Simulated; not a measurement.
# Rb4Br4Nb2, HSE06: a self-consistent calculation at fixed positions

Program: an electronic-structure code (development build), plane waves with its own PAW datasets. The cell is a known structure type with other elements put in, at an estimated volume. It was generated, and needn't be a real material.

## Input

Lengths are in Å, energies in eV and positions fractional. Keys for the starting density, mixing and convergence are left out.

```yaml
crystal:
  lattice:
    - [0.0, 0.0, 6.846282]
    - [7.656505, 0.0, 0.0]
    - [3.828253, 7.139441, -3.423141]
  atoms:
    - { symbol: Rb, position: [0.14753, 0.19177, 0.29506] }
    - { symbol: Rb, position: [0.85247, 0.80823, 0.70494] }
    - { symbol: Rb, position: [0.35247, 0.48683, 0.70494] }
    - { symbol: Rb, position: [0.64753, 0.51317, 0.29506] }
    - { symbol: Br, position: [0.89752, 0.29268, 0.79504] }
    - { symbol: Br, position: [0.10248, 0.70732, 0.20496] }
    - { symbol: Br, position: [0.60248, 0.08772, 0.20496] }
    - { symbol: Br, position: [0.39752, 0.91228, 0.79504] }
    - { symbol: Nb, position: [0.25, 0.0, 0.0] }
    - { symbol: Nb, position: [0.75, 0.0, 0.0] }
kpoints:
  mp_grid: { grid: [2, 2, 2], shift: [0, 0, 0] }
magnetization:
  spin_polarized: false
scf:
  occupations: { method: fermi_dirac, width: 0.0111 }
hamiltonian:
  pseudopotentials: { kind: paw }
  xc: hse06
basis:
  ecutwfc: 420
```

## Result

The hybrid ran on the mesh above. Its free energy and density were then corrected to a 3×3×3 mesh, by adding the change that a PBE run showed between the two meshes.

- Free energy: -33329.6774 eV per cell, -3332.9677 eV per atom (its zero depends on the PAW datasets)
- Valence electrons: 90
- k-points at the start of the run: 5
- Spin: not polarised

Electrons near each atom are the smooth valence density's integral over a sphere (radii in Å: Rb 1.40, Br 1.40, Nb 1.40). The spheres may overlap, only waves up to 11 Å⁻¹ are summed, and the values aren't ionic charges.

| Atom | Electrons |
|---|---|
| Rb 1 | 7.46 |
| Rb 2 | 7.46 |
| Rb 3 | 7.46 |
| Rb 4 | 7.46 |
| Br 5 | 6.17 |
| Br 6 | 6.17 |
| Br 7 | 6.17 |
| Br 8 | 6.17 |
| Nb 9 | 11.26 |
| Nb 10 | 11.26 |

Long-wave Fourier components of the smooth valence density, as its integral over the cell times exp(-iG·r), in electrons:

| h k l | d, Å | Re | Im |
|---|---|---|---|
| 0 0 1 | 7.139 | 21.3 | 0.00 |
| 0 1 0 | 6.748 | 20.2 | 0.00 |
| 0 1 1 | 6.748 | 20.2 | 0.00 |
| 1 1 1 | 4.152 | -2.76 | 0.00 |
| 1 1 -1 | 4.152 | 2.76 | 0.00 |
| 1 -1 0 | 4.152 | 2.76 | 0.00 |
| 1 -1 -2 | 4.152 | -2.76 | 0.00 |
| 0 1 2 | 4.042 | 26.5 | 0.00 |
| 0 1 -1 | 4.042 | 26.5 | 0.00 |
| 0 2 1 | 3.828 | -4.36 | 0.00 |
| 0 0 2 | 3.570 | -13.7 | 0.00 |
| 2 0 -1 | 3.423 | 18.0 | 0.00 |
| 0 2 0 | 3.374 | 14.6 | 0.00 |
| 0 2 2 | 3.374 | 14.6 | 0.00 |

This state isn't known to be the ground state.
